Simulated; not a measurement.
# Nd2Ni2Mg10, r2SCAN: a self-consistent calculation at fixed positions

Program: an electronic-structure code (development build), plane waves with its own PAW datasets. The cell is a slab in vacuum. It was generated, and needn't be a real material.

## Input

Lengths are in Å, energies in eV and positions fractional. Keys for the starting density, mixing and convergence are left out.

```yaml
crystal:
  lattice:
    - [14.140913, 0.0, 0.0]
    - [0.030595, -5.573029, 0.0]
    - [0.0, 0.0, 20.83901801]
  atoms:
    - { symbol: Nd, position: [0.746522, 0.90425, 0.46021624] }
    - { symbol: Nd, position: [0.248951, 0.243442, 0.41940856] }
    - { symbol: Ni, position: [0.749144, 0.38715, 0.4078887] }
    - { symbol: Ni, position: [0.242707, 0.794948, 0.4814937] }
    - { symbol: Mg, position: [0.859227, 0.428295, 0.52789065] }
    - { symbol: Mg, position: [0.357337, 0.113418, 0.56430707] }
    - { symbol: Mg, position: [0.138472, 0.104324, 0.56147893] }
    - { symbol: Mg, position: [0.648257, 0.395666, 0.52359896] }
    - { symbol: Mg, position: [0.924462, 0.913805, 0.58625148] }
    - { symbol: Mg, position: [0.418485, 0.591936, 0.50833664] }
    - { symbol: Mg, position: [0.086728, 0.578813, 0.506704] }
    - { symbol: Mg, position: [0.581622, 0.896063, 0.5921113] }
    - { symbol: Mg, position: [0.998405, 0.06304, 0.44450301] }
    - { symbol: Mg, position: [0.501182, 0.064076, 0.44229172] }
kpoints:
  mp_grid: { grid: [2, 3, 1], shift: [0.5, 0.5, 0.0] }
magnetization:
  spin_polarized: false
scf:
  occupations: { method: fermi_dirac }
hamiltonian:
  pseudopotentials: { kind: paw }
  xc: r2scan
efield:
  axis: 3
  dipole_correction: true
basis:
  ecutwfc: 500
```

## Result

- Free energy: -45629.4395 eV per cell, -3259.2457 eV per atom (its zero depends on the PAW datasets)
- Energy extrapolated to zero smearing: -45628.8946 eV per cell
- Valence electrons: 164
- k-points at the start of the run: 3
- Spin: not polarised

Electrons near each atom are the smooth valence density's integral over a sphere (radii in Å: Nd 1.40, Ni 1.38, Mg 1.40). The spheres may overlap, only waves up to 11 Å⁻¹ are summed, and the values aren't ionic charges.

| Atom | Electrons |
|---|---|
| Nd 1 | 11.46 |
| Nd 2 | 11.47 |
| Ni 3 | 17.20 |
| Ni 4 | 17.34 |
| Mg 5 | 8.78 |
| Mg 6 | 8.75 |
| Mg 7 | 8.80 |
| Mg 8 | 8.80 |
| Mg 9 | 8.72 |
| Mg 10 | 8.76 |
| Mg 11 | 8.83 |
| Mg 12 | 8.69 |
| Mg 13 | 8.71 |
| Mg 14 | 8.71 |

Long-wave Fourier components of the smooth valence density, as its integral over the cell times exp(-iG·r), in electrons:

| h k l | d, Å | Re | Im |
|---|---|---|---|
| 0 0 1 | 20.839 | -151 | -6.52 |
| 1 0 0 | 14.141 | 1.10 | -0.01 |
| 1 0 1 | 11.701 | 2.27 | 2.11 |
| 1 0 -1 | 11.701 | -4.84 | 2.02 |
| 0 0 2 | 10.419 | 116 | 11.0 |
| 1 0 2 | 8.388 | -4.24 | -7.60 |
| 1 0 -2 | 8.388 | 7.65 | -7.06 |
| 2 0 0 | 7.070 | -28.3 | -2.95 |
| 0 0 3 | 6.946 | -71.0 | -12.3 |
| 2 0 1 | 6.696 | 25.2 | 19.6 |
| 2 0 -1 | 6.696 | 26.2 | -14.1 |
| 1 0 3 | 6.235 | 4.27 | 14.2 |
| 1 0 -3 | 6.235 | -8.38 | 12.8 |
| 2 0 2 | 5.851 | -17.7 | -30.0 |

This state isn't known to be the ground state.
